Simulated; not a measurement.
# Na5SCoO2, PBE: a self-consistent calculation at fixed positions

Program: an electronic-structure code (development build), plane waves with its own PAW datasets. The cell matches entry 1534561 of the Crystallography Open Database, at 0.962 times its volume per atom.

## Input

Lengths are in Å, energies in eV and positions fractional. Keys for the starting density, mixing and convergence are left out.

```yaml
crystal:
  lattice:
    - [4.53796299, 0.0, 0.0]
    - [0.0, 4.53796299, 0.0]
    - [0.0, 0.0, 7.95083648]
  atoms:
    - { symbol: Na, position: [0.0, 0.0, 0.5] }
    - { symbol: S, position: [0.5, 0.5, 0.5] }
    - { symbol: Na, position: [0.0, 0.5, 0.2558] }
    - { symbol: Na, position: [0.5, 0.0, 0.2558] }
    - { symbol: Na, position: [0.0, 0.5, 0.7442] }
    - { symbol: Na, position: [0.5, 0.0, 0.7442] }
    - { symbol: Co, position: [0.0, 0.0, 0.0] }
    - { symbol: O, position: [0.0, 0.0, 0.2187] }
    - { symbol: O, position: [0.0, 0.0, 0.7813] }
kpoints:
  mp_grid: { grid: [4, 4, 3], shift: [0.0, 0.0, 0.5] }
magnetization:
  spin_polarized: true
scf:
  occupations: { method: fermi_dirac, width: 0.0223 }
hamiltonian:
  pseudopotentials: { kind: paw }
  xc: pbe
basis:
  ecutwfc: 420
```

## Result

- Free energy: -14599.9420 eV per cell, -1622.2158 eV per atom (its zero depends on the PAW datasets)
- Energy extrapolated to zero smearing: -14599.9420 eV per cell
- Valence electrons: 80
- k-points at the start of the run: 12
- Spin: collinear
- Total spin moment of the cell: about 2.0 μB

Electrons near each atom are the smooth valence density's integral over a sphere (radii in Å: Na 1.40, S 1.32, Co 1.39, O 0.95). The spheres may overlap, only waves up to 11 Å⁻¹ are summed, and the values aren't ionic charges. The spin moments are the program's own, from other spheres that don't overlap.

| Atom | Electrons | Spin moment, μB |
|---|---|---|
| Na 1 | 8.42 | 0.00 |
| S 2 | 5.26 | 0.00 |
| Na 3 | 8.42 | 0.00 |
| Na 4 | 8.42 | 0.00 |
| Na 5 | 8.42 | 0.00 |
| Na 6 | 8.42 | 0.00 |
| Co 7 | 17.45 | 1.58 |
| O 8 | 5.72 | 0.14 |
| O 9 | 5.72 | 0.14 |

Long-wave Fourier components of the smooth valence density, as its integral over the cell times exp(-iG·r), in electrons:

| h k l | d, Å | Re | Im |
|---|---|---|---|
| 0 0 1 | 7.951 | 3.32 | 0.00 |
| 0 1 0 | 4.538 | 28.8 | 0.00 |
| 1 0 0 | 4.538 | 28.8 | 0.00 |
| 0 0 2 | 3.975 | -13.5 | 0.00 |
| 0 1 1 | 3.941 | 12.7 | 0.00 |
| 0 1 -1 | 3.941 | 12.7 | 0.00 |
| 1 0 1 | 3.941 | 12.7 | 0.00 |
| 1 0 -1 | 3.941 | 12.7 | 0.00 |
| 1 1 0 | 3.209 | 4.82 | 0.00 |
| 1 -1 0 | 3.209 | 4.82 | 0.00 |
| 0 1 2 | 2.990 | 8.05 | 0.00 |
| 0 1 -2 | 2.990 | 8.05 | 0.00 |
| 1 0 2 | 2.990 | 8.05 | 0.00 |
| 1 0 -2 | 2.990 | 8.05 | 0.00 |

This state isn't known to be the ground state.
